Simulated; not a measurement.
# Se4Tl2Fe2, a composed functional: a self-consistent calculation at fixed positions

Program: an electronic-structure code (development build), plane waves with its own PAW datasets. The cell is strained, with displaced atoms. It was generated, and needn't be a real material.

## Input

Lengths are in Å, energies in eV and positions fractional. Keys for the starting density, mixing and convergence are left out.

```yaml
crystal:
  lattice:
    - [-0.005858, 5.372102, 0.020938]
    - [6.031873, -2.692439, 0.031704]
    - [3.335876, -0.027489, -6.395449]
  atoms:
    - { symbol: Se, position: [0.536048, 0.068647, 0.713429] }
    - { symbol: Se, position: [0.476385, 0.934859, 0.279131] }
    - { symbol: Tl, position: [0.173986, 0.347972, 0.363804] }
    - { symbol: Tl, position: [0.82898, 0.654867, 0.620175] }
    - { symbol: Fe, position: [0.253101, 0.015147, 0.99091] }
    - { symbol: Fe, position: [0.741341, 0.984728, 0.010198] }
    - { symbol: Se, position: [0.177402, 0.353681, 0.909437] }
    - { symbol: Se, position: [0.814258, 0.644397, 0.087192] }
kpoints:
  mp_grid: { grid: [4, 4, 3], shift: [0.0, 0.0, 0.0] }
magnetization:
  spin_polarized: false
scf:
  occupations: { method: tetrahedron }
  lower_state_search: "off"
hamiltonian:
  pseudopotentials: { kind: paw }
  xc: { exchange: pbe, correlation: vwn5 }
basis:
  ecutwfc: 420
```

## Result

- Free energy: -54132.6446 eV per cell, -6766.5806 eV per atom (its zero depends on the PAW datasets)
- Valence electrons: 122
- k-points at the start of the run: 26
- Spin: not polarised

Electrons near each atom are the smooth valence density's integral over a sphere (radii in Å: Se 1.40, Tl 1.40, Fe 1.40). The spheres may overlap, only waves up to 11 Å⁻¹ are summed, and the values aren't ionic charges.

| Atom | Electrons |
|---|---|
| Se 1 | 15.06 |
| Se 2 | 15.12 |
| Tl 3 | 11.16 |
| Tl 4 | 11.15 |
| Fe 5 | 15.88 |
| Fe 6 | 15.98 |
| Se 7 | 15.08 |
| Se 8 | 15.07 |

Long-wave Fourier components of the smooth valence density, as its integral over the cell times exp(-iG·r), in electrons:

| h k l | d, Å | Re | Im |
|---|---|---|---|
| 0 0 1 | 6.418 | 32.9 | -0.74 |
| 0 1 1 | 5.546 | 27.7 | -0.22 |
| 0 1 0 | 5.365 | 25.0 | -0.27 |
| 1 0 0 | 4.807 | -7.18 | 1.24 |
| 1 -1 0 | 4.801 | -3.15 | 1.01 |
| 1 -1 -1 | 4.304 | 4.14 | 1.16 |
| 1 0 1 | 4.274 | 5.22 | 0.07 |
| 0 1 2 | 3.562 | 25.1 | 0.50 |
| 1 0 -1 | 3.528 | 8.69 | -0.96 |
| 1 -1 1 | 3.506 | 16.5 | 0.19 |
| 0 1 -1 | 3.420 | 3.75 | -0.24 |
| 1 -2 -1 | 3.210 | -17.2 | -0.12 |
| 0 0 2 | 3.209 | 12.1 | -1.00 |
| 1 1 1 | 3.200 | -20.6 | -0.33 |

This state isn't known to be the ground state.
